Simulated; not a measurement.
# As2O8Tb2Pt, PBE: a self-consistent calculation at fixed positions

Program: an electronic-structure code (development build), plane waves with its own PAW datasets. The cell is a crystal's, with a point defect. It was generated, and needn't be a real material.

## Input

Lengths are in Å, energies in eV and positions fractional. Keys for the starting density, mixing and convergence are left out.

```yaml
crystal:
  lattice:
    - [-3.531849, 3.728519, 3.061571]
    - [3.591349, -3.869662, 3.286659]
    - [3.488222, 3.826035, -3.21991]
  atoms:
    - { symbol: As, position: [0.538256, 0.549025, 0.012674] }
    - { symbol: As, position: [0.216942, 0.717501, 0.49965] }
    - { symbol: O, position: [0.463434, 0.288368, 0.1249] }
    - { symbol: O, position: [0.038937, 0.392075, 0.287699] }
    - { symbol: O, position: [0.166181, 0.363398, 0.800677] }
    - { symbol: O, position: [0.093734, 0.772952, 0.679147] }
    - { symbol: O, position: [0.237771, 0.927701, 0.314766] }
    - { symbol: O, position: [0.647172, 0.483736, 0.795835] }
    - { symbol: O, position: [0.592739, 0.926072, 0.665109] }
    - { symbol: O, position: [0.745183, 0.890376, 0.215979] }
    - { symbol: Tb, position: [0.015546, 0.985293, 0.975054] }
    - { symbol: Tb, position: [0.71468, 0.224629, 0.47332] }
    - { symbol: Pt, position: [0.842142, 0.807824, 0.445653] }
kpoints:
  mp_grid: { grid: [4, 4, 4], shift: [0.5, 0.0, 0.5] }
magnetization:
  spin_polarized: false
scf:
  occupations: { method: fermi_dirac }
  lower_state_search: "off"
hamiltonian:
  pseudopotentials: { kind: paw }
  xc: pbe
basis:
  ecutwfc: 420
```

## Result

- Free energy: -46647.1576 eV per cell, -3588.2429 eV per atom (its zero depends on the PAW datasets)
- Energy extrapolated to zero smearing: -46646.3146 eV per cell
- Valence electrons: 134
- k-points at the start of the run: 32
- Spin: not polarised

Electrons near each atom are the smooth valence density's integral over a sphere (radii in Å: As 1.40, O 0.95, Tb 1.40, Pt 1.40). The spheres may overlap, only waves up to 11 Å⁻¹ are summed, and the values aren't ionic charges.

| Atom | Electrons |
|---|---|
| As 1 | 16.80 |
| As 2 | 17.38 |
| O 3 | 5.69 |
| O 4 | 5.87 |
| O 5 | 5.63 |
| O 6 | 6.24 |
| O 7 | 5.63 |
| O 8 | 5.89 |
| O 9 | 5.68 |
| O 10 | 6.16 |
| Tb 11 | 17.04 |
| Tb 12 | 16.91 |
| Pt 13 | 18.04 |

Long-wave Fourier components of the smooth valence density, as its integral over the cell times exp(-iG·r), in electrons:

| h k l | d, Å | Re | Im |
|---|---|---|---|
| 1 -1 0 | 5.193 | 14.4 | -7.38 |
| 0 0 1 | 5.135 | -14.3 | -5.67 |
| 0 1 -1 | 4.963 | -6.31 | -7.22 |
| 0 1 0 | 4.768 | 8.45 | 15.8 |
| 1 0 0 | 4.757 | 9.87 | 13.3 |
| 1 0 -1 | 4.681 | -13.9 | -9.30 |
| 1 -1 1 | 3.774 | 43.2 | -0.48 |
| 1 -1 -1 | 3.539 | 42.8 | 0.81 |
| 1 1 -1 | 3.171 | 3.12 | -22.7 |
| 1 -2 1 | 3.019 | -12.3 | -3.64 |
| 0 1 -2 | 2.974 | 3.98 | 7.51 |
| 1 -2 0 | 2.912 | -1.98 | -14.6 |
| 2 -1 0 | 2.904 | -0.28 | 13.9 |
| 1 0 1 | 2.903 | -2.93 | -7.44 |

This state isn't known to be the ground state.
